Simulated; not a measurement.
# InPd2Er, r2SCAN: a self-consistent calculation at fixed positions

Program: an electronic-structure code (development build), plane waves with its own PAW datasets. The cell matches entry 1524286 of the Crystallography Open Database, at 1.005 times its volume per atom.

## Input

Lengths are in Å, energies in eV and positions fractional. Keys for the starting density, mixing and convergence are left out.

```yaml
crystal:
  lattice:
    - [0.0, 3.345963, 3.345963]
    - [3.345963, 0.0, 3.345963]
    - [3.345963, 3.345963, 0.0]
  atoms:
    - { symbol: In, position: [0.0, 0.0, 0.0] }
    - { symbol: Pd, position: [0.25, 0.25, 0.25] }
    - { symbol: Pd, position: [0.75, 0.75, 0.75] }
    - { symbol: Er, position: [0.5, 0.5, 0.5] }
kpoints:
  mp_grid: { grid: [5, 5, 5], shift: [0.0, 0.0, 0.0] }
magnetization:
  spin_polarized: false
scf:
  occupations: { method: cold, width: 0.0128 }
hamiltonian:
  pseudopotentials: { kind: paw }
  xc: r2scan
basis:
  ecutwfc: 500
```

## Result

- Free energy: -31682.8666 eV per cell, -7920.7167 eV per atom (its zero depends on the PAW datasets)
- Energy extrapolated to zero smearing: -31682.8664 eV per cell
- Valence electrons: 71
- k-points at the start of the run: 63 (the crystal's symmetry wasn't imposed)
- Spin: not polarised

Electrons near each atom are the smooth valence density's integral over a sphere (radii in Å: In 1.40, Pd 1.40, Er 1.40). The spheres may overlap, only waves up to 11 Å⁻¹ are summed, and the values aren't ionic charges.

| Atom | Electrons |
|---|---|
| In 1 | 11.55 |
| Pd 2 | 17.36 |
| Pd 3 | 17.36 |
| Er 4 | 20.08 |

Long-wave Fourier components of the smooth valence density, as its integral over the cell times exp(-iG·r), in electrons:

| h k l | d, Å | Re | Im |
|---|---|---|---|
| 0 1 0 | 3.864 | -7.57 | 0.00 |
| 1 0 0 | 3.864 | -7.57 | 0.00 |
| 0 0 1 | 3.864 | -7.57 | 0.00 |
| 1 1 1 | 3.864 | -7.57 | 0.00 |
| 0 1 1 | 3.346 | -1.54 | 0.00 |
| 1 0 1 | 3.346 | -1.54 | 0.00 |
| 1 1 0 | 3.346 | -1.54 | 0.00 |
| 1 -1 0 | 2.366 | 36.5 | 0.00 |
| 0 1 -1 | 2.366 | 36.5 | 0.00 |
| 1 0 -1 | 2.366 | 36.5 | 0.00 |
| 1 2 1 | 2.366 | 36.6 | 0.00 |
| 2 1 1 | 2.366 | 36.6 | 0.00 |
| 1 1 2 | 2.366 | 36.6 | 0.00 |
| 1 2 0 | 2.018 | -5.55 | 0.00 |

This state isn't known to be the ground state.
